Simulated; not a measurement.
# SnSe, a composed functional: a self-consistent calculation at fixed positions

Program: an electronic-structure code (development build), plane waves with its own PAW datasets. The cell matches entry 9008725 of the Crystallography Open Database, at 0.988 times its volume per atom.

## Input

Lengths are in Å, energies in eV and positions fractional. Keys for the starting density, mixing and convergence are left out.

```yaml
crystal:
  lattice:
    - [0.0, 2.997473, 2.997473]
    - [2.997473, 0.0, 2.997473]
    - [2.997473, 2.997473, 0.0]
  atoms:
    - { symbol: Sn, position: [0.0, 0.0, 0.0] }
    - { symbol: Se, position: [0.5, 0.5, 0.5] }
kpoints:
  mp_grid: { grid: [5, 5, 5], shift: [0.0, 0.0, 0.0] }
magnetization:
  spin_polarized: false
scf:
  occupations: { method: methfessel_paxton, width: 0.225 }
  lower_state_search: "off"
hamiltonian:
  pseudopotentials: { kind: paw }
  xc: { exchange: { pbe: 0.29, rpbe: 0.71 }, correlation: pbe }
basis:
  ecutwfc: 420
```

## Result

- Free energy: -11504.5156 eV per cell, -5752.2578 eV per atom (its zero depends on the PAW datasets)
- Energy extrapolated to zero smearing: -11504.5160 eV per cell
- Valence electrons: 30
- k-points at the start of the run: 10
- Spin: not polarised

Electrons near each atom are the smooth valence density's integral over a sphere (radii in Å: Sn 1.40, Se 1.40). The spheres may overlap, only waves up to 11 Å⁻¹ are summed, and the values aren't ionic charges.

| Atom | Electrons |
|---|---|
| Sn 1 | 12.01 |
| Se 2 | 15.00 |

Long-wave Fourier components of the smooth valence density, as its integral over the cell times exp(-iG·r), in electrons:

| h k l | d, Å | Re | Im |
|---|---|---|---|
| 0 0 1 | 3.461 | -2.82 | 0.00 |
| 0 1 0 | 3.461 | -2.82 | 0.00 |
| 1 0 0 | 3.461 | -2.82 | 0.00 |
| 1 1 1 | 3.461 | -2.82 | 0.00 |
| 0 1 1 | 2.998 | 19.0 | 0.00 |
| 1 0 1 | 2.998 | 19.0 | 0.00 |
| 1 1 0 | 2.998 | 19.0 | 0.00 |
| 0 1 -1 | 2.119 | 13.9 | 0.00 |
| 1 0 -1 | 2.119 | 13.9 | 0.00 |
| 1 1 2 | 2.119 | 13.9 | 0.00 |
| 1 2 1 | 2.119 | 13.9 | 0.00 |
| 1 -1 0 | 2.119 | 13.9 | 0.00 |
| 2 1 1 | 2.119 | 13.9 | 0.00 |
| 0 1 2 | 1.808 | -2.41 | 0.00 |

This state isn't known to be the ground state.
